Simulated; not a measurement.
# CaMg2As2, r2SCAN: a self-consistent calculation at fixed positions

Program: an electronic-structure code (development build), plane waves with its own PAW datasets. The cell matches entry 7221199 of the Crystallography Open Database, at 1.016 times its volume per atom.

## Input

Lengths are in Å, energies in eV and positions fractional. Keys for the starting density, mixing and convergence are left out.

```yaml
crystal:
  lattice:
    - [2.18142, 3.778331, 0.0]
    - [-2.18142, 3.778331, 0.0]
    - [0.0, 0.0, 7.167524]
  atoms:
    - { symbol: Ca, position: [0.0, 0.0, 0.0], spin: 0.2 }
    - { symbol: Mg, position: [0.3333, 0.3334, 0.6342], spin: 0.2 }
    - { symbol: Mg, position: [0.6667, 0.6666, 0.3658], spin: 0.2 }
    - { symbol: As, position: [0.3333, 0.3334, 0.2507], spin: 0.2 }
    - { symbol: As, position: [0.6667, 0.6666, 0.7493], spin: 0.2 }
kpoints:
  mp_grid: { grid: [5, 5, 3], shift: [0.0, 0.0, 0.0] }
magnetization:
  spin_polarized: true
scf:
  occupations: { method: fermi_dirac, width: 0.0215 }
hamiltonian:
  pseudopotentials: { kind: paw }
  xc: r2scan
basis:
  ecutwfc: 500
total_charge: -1.0
```

## Result

- Free energy: -15400.2619 eV per cell, -3080.0524 eV per atom (its zero depends on the PAW datasets)
- Energy extrapolated to zero smearing: -15400.2607 eV per cell
- Valence electrons: 61
- k-points at the start of the run: 24
- Spin: collinear
- Total spin moment of the cell: about 0.3 μB

Electrons near each atom are the smooth valence density's integral over a sphere (radii in Å: Ca 1.40, Mg 1.40, As 1.40). The spheres may overlap, only waves up to 11 Å⁻¹ are summed, and the values aren't ionic charges. The spin moments are the program's own, from other spheres that don't overlap.

| Atom | Electrons | Spin moment, μB |
|---|---|---|
| Ca 1 | 8.50 | 0.06 |
| Mg 2 | 9.05 | 0.02 |
| Mg 3 | 9.05 | 0.02 |
| As 4 | 14.31 | 0.00 |
| As 5 | 14.31 | 0.00 |

Long-wave Fourier components of the smooth valence density, as its integral over the cell times exp(-iG·r), in electrons:

| h k l | d, Å | Re | Im |
|---|---|---|---|
| 0 0 1 | 7.168 | -3.59 | 0.00 |
| 1 0 0 | 3.778 | -12.7 | 0.00 |
| 1 1 0 | 3.778 | -12.7 | 0.00 |
| 0 1 0 | 3.778 | -12.8 | 0.00 |
| 0 0 2 | 3.584 | -18.0 | 0.00 |
| 1 0 1 | 3.342 | 1.79 | 0.00 |
| 1 0 -1 | 3.342 | 20.3 | 0.00 |
| 1 1 1 | 3.342 | 20.3 | 0.00 |
| 1 1 -1 | 3.342 | 1.79 | 0.00 |
| 0 1 1 | 3.342 | 1.80 | 0.00 |
| 0 1 -1 | 3.342 | 20.3 | 0.00 |
| 1 0 2 | 2.600 | 3.59 | 0.00 |
| 1 0 -2 | 2.600 | 25.9 | 0.00 |
| 1 1 2 | 2.600 | 25.9 | 0.00 |

This state isn't known to be the ground state.
